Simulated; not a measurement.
# PdNiO2, r2SCAN +U: a self-consistent calculation at fixed positions

Program: an electronic-structure code (development build), plane waves with its own PAW datasets. The cell is a known structure type with other elements put in, then strained and with its atoms displaced. It was generated, and needn't be a real material.

## Input

Lengths are in Å, energies in eV and positions fractional. Keys for the starting density, mixing and convergence are left out.

```yaml
crystal:
  lattice:
    - [1.468598, 2.410724, -0.021151]
    - [-1.472015, 2.412698, 0.07]
    - [-0.189814, -1.548725, 5.885052]
  atoms:
    - { symbol: Pd, position: [0.991596, 0.129665, 0.028484] }
    - { symbol: Ni, position: [0.488951, 0.559592, 0.515447] }
    - { symbol: O, position: [0.092804, 0.100197, 0.330476] }
    - { symbol: O, position: [0.902883, 0.836781, 0.649342] }
kpoints:
  mp_grid: { grid: [7, 7, 3], shift: [0.0, 0.5, 0.0] }
magnetization:
  spin_polarized: true
scf:
  occupations: { method: gaussian, width: 0.0347 }
hamiltonian:
  pseudopotentials: { kind: paw }
  xc: r2scan
  hubbard: { projectors: atomic, sites: [{ species: Ni, l: d, u_eff: 1.02 }] }
basis:
  ecutwfc: 500
```

## Result

- Free energy: -13964.3843 eV per cell, -3491.0961 eV per atom (its zero depends on the PAW datasets)
- Energy extrapolated to zero smearing: -13964.3836 eV per cell
- Valence electrons: 48
- k-points at the start of the run: 74
- Spin: collinear
- Total spin moment of the cell: about -1.0 μB

Electrons near each atom are the smooth valence density's integral over a sphere (radii in Å: Pd 1.40, Ni 1.38, O 0.95). The spheres may overlap, only waves up to 11 Å⁻¹ are summed, and the values aren't ionic charges. The spin moments are the program's own, from other spheres that don't overlap.

| Atom | Electrons | Spin moment, μB |
|---|---|---|
| Pd 1 | 17.55 | -0.01 |
| Ni 2 | 19.21 | -0.92 |
| O 3 | 5.83 | 0.05 |
| O 4 | 5.86 | -0.04 |

Eigenvalues of the Hubbard occupation matrices (spin up; spin down):

- Ni 2 3d: 0.40 0.44 0.98 0.99 0.99; 0.82 0.90 0.99 0.99 0.99

Long-wave Fourier components of the smooth valence density, as its integral over the cell times exp(-iG·r), in electrons:

| h k l | d, Å | Re | Im |
|---|---|---|---|
| 0 0 1 | 5.892 | -6.72 | -1.60 |
| 0 0 2 | 2.946 | 20.2 | -7.09 |
| 0 1 0 | 2.506 | 0.47 | -1.56 |
| 1 0 0 | 2.468 | 3.84 | -0.23 |
| 1 0 -1 | 2.440 | 21.3 | 4.14 |
| 1 1 -1 | 2.383 | 1.66 | -1.84 |
| 0 1 -1 | 2.373 | 20.7 | -8.45 |
| 1 1 0 | 2.338 | 18.8 | -9.48 |
| 0 1 1 | 2.244 | 8.20 | -14.2 |
| 1 0 1 | 2.141 | 13.1 | -1.81 |
| 1 1 -2 | 2.099 | 12.0 | -4.86 |
| 1 0 -2 | 2.089 | -8.64 | 0.99 |
| 1 1 1 | 2.011 | -10.6 | -3.45 |
| 0 1 -2 | 1.986 | -9.25 | -1.80 |

This state isn't known to be the ground state.
